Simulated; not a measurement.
# S4In4, a composed functional: a self-consistent calculation at fixed positions

Program: an electronic-structure code (development build), plane waves with its own PAW datasets. The cell is a known structure type with other elements put in, at an estimated volume. It was generated, and needn't be a real material.

## Input

Lengths are in Å, energies in eV and positions fractional. Keys for the starting density, mixing and convergence are left out.

```yaml
crystal:
  lattice:
    - [0.0, 3.518282, 0.0]
    - [6.470796, -1.759141, 0.0]
    - [-0.243411, 1.759141, -7.944933]
  atoms:
    - { symbol: S, position: [0.65374, 0.12497, 0.81749] }
    - { symbol: S, position: [0.34626, 0.87503, 0.18251] }
    - { symbol: In, position: [0.92917, 0.69017, 0.83183] }
    - { symbol: In, position: [0.07083, 0.30983, 0.16817] }
    - { symbol: S, position: [0.11073, 0.77307, 0.55161] }
    - { symbol: S, position: [0.88927, 0.22693, 0.44839] }
    - { symbol: In, position: [0.30659, 0.42726, 0.81408] }
    - { symbol: In, position: [0.69341, 0.57274, 0.18592] }
kpoints:
  mp_grid: { grid: [5, 3, 3], shift: [0.5, 0.5, 0.5] }
magnetization:
  spin_polarized: false
scf:
  occupations: { method: cold, width: 0.1142 }
  lower_state_search: "off"
hamiltonian:
  pseudopotentials: { kind: paw }
  xc: { exchange: { slater: 0.16, rpw86: 0.84 }, correlation: lyp }
basis:
  ecutwfc: 420
```

## Result

- Free energy: -26036.5448 eV per cell, -3254.5681 eV per atom (its zero depends on the PAW datasets)
- Energy extrapolated to zero smearing: -26036.5431 eV per cell
- Valence electrons: 76
- k-points at the start of the run: 23
- Spin: not polarised

Electrons near each atom are the smooth valence density's integral over a sphere (radii in Å: S 1.32, In 1.40). The spheres may overlap, only waves up to 11 Å⁻¹ are summed, and the values aren't ionic charges.

| Atom | Electrons |
|---|---|
| S 1 | 5.16 |
| S 2 | 5.16 |
| In 3 | 11.85 |
| In 4 | 11.85 |
| S 5 | 5.14 |
| S 6 | 5.14 |
| In 7 | 11.75 |
| In 8 | 11.75 |

Long-wave Fourier components of the smooth valence density, as the integral over the cell of the density times exp(-iG·r), in electrons:

| h k l | d, Å | Re | Im |
|---|---|---|---|
| 0 0 1 | 7.945 | 15.0 | 0.00 |
| 0 1 0 | 6.468 | -19.8 | 0.00 |
| 0 1 -1 | 5.093 | -4.30 | 0.00 |
| 0 1 1 | 4.942 | -15.0 | 0.00 |
| 0 0 2 | 3.973 | -21.0 | 0.00 |
| 0 1 -2 | 3.432 | 11.8 | 0.00 |
| 0 1 2 | 3.340 | 10.4 | 0.00 |
| 1 0 0 | 3.325 | 10.2 | 0.00 |
| 1 -1 1 | 3.325 | 10.2 | 0.00 |
| 1 0 1 | 3.315 | 3.71 | 0.00 |
| 1 -1 0 | 3.315 | 3.72 | 0.00 |
| 0 2 0 | 3.234 | -7.43 | 0.00 |
| 0 2 -1 | 3.028 | 0.38 | 0.00 |
| 0 2 1 | 2.964 | 5.43 | 0.00 |

This state isn't known to be the ground state.
